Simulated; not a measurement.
# S4P2N2, PBE: a self-consistent calculation at fixed positions

Program: an electronic-structure code (development build), plane waves with its own PAW datasets. The cell is a known structure type with other elements put in, at an estimated volume. It was generated, and needn't be a real material.

## Input

Lengths are in Å, energies in eV and positions fractional. Keys for the starting density, mixing and convergence are left out.

```yaml
crystal:
  lattice:
    - [4.991621, 3.090325, 0.0]
    - [4.991621, -3.090325, 0.0]
    - [0.0, 0.0, -5.583263]
  atoms:
    - { symbol: S, position: [0.424, 0.826, 0.932] }
    - { symbol: S, position: [0.576, 0.174, 0.432] }
    - { symbol: S, position: [0.174, 0.576, 0.932] }
    - { symbol: S, position: [0.826, 0.424, 0.432] }
    - { symbol: P, position: [0.129, 0.871, 0.0] }
    - { symbol: P, position: [0.871, 0.129, 0.5] }
    - { symbol: "N", position: [0.915, 0.085, 0.797] }
    - { symbol: "N", position: [0.085, 0.915, 0.297] }
kpoints:
  mp_grid: { grid: [4, 4, 3], shift: [0.0, 0.0, 0.5] }
magnetization:
  spin_polarized: false
scf:
  occupations: { method: fermi_dirac }
  lower_state_search: "off"
hamiltonian:
  pseudopotentials: { kind: paw }
  xc: pbe
basis:
  ecutwfc: 420
```

## Result

- Free energy: -5875.6482 eV per cell, -734.4560 eV per atom (its zero depends on the PAW datasets)
- Energy extrapolated to zero smearing: -5875.5614 eV per cell
- Valence electrons: 44
- k-points at the start of the run: 14
- Spin: not polarised

Electrons near each atom are the smooth valence density's integral over a sphere (radii in Å: S 1.32, P 1.39, N 1.02). The spheres may overlap, only waves up to 11 Å⁻¹ are summed, and the values aren't ionic charges.

| Atom | Electrons |
|---|---|
| S 1 | 5.80 |
| S 2 | 5.80 |
| S 3 | 5.80 |
| S 4 | 5.80 |
| P 5 | 7.84 |
| P 6 | 7.84 |
| N 7 | 5.02 |
| N 8 | 5.02 |

Long-wave Fourier components of the smooth valence density, as its integral over the cell times exp(-iG·r), in electrons:

| h k l | d, Å | Re | Im |
|---|---|---|---|
| 0 1 0 | 5.255 | 8.44 | 0.00 |
| 1 0 0 | 5.255 | 8.44 | 0.00 |
| 1 1 0 | 4.992 | 15.6 | 0.00 |
| 0 1 1 | 3.827 | -0.09 | 11.3 |
| 0 1 -1 | 3.827 | 0.09 | 11.3 |
| 1 0 1 | 3.827 | 0.09 | -11.3 |
| 1 0 -1 | 3.827 | -0.09 | -11.3 |
| 1 -1 0 | 3.090 | -6.44 | 0.00 |
| 1 2 0 | 2.930 | 9.96 | 0.00 |
| 2 1 0 | 2.930 | 9.96 | 0.00 |
| 0 0 2 | 2.792 | 3.51 | 10.5 |
| 1 -1 1 | 2.704 | -6.98 | 3.24 |
| 1 -1 -1 | 2.704 | 6.98 | 3.24 |
| 0 2 0 | 2.627 | 2.16 | 0.00 |

This state isn't known to be the ground state.
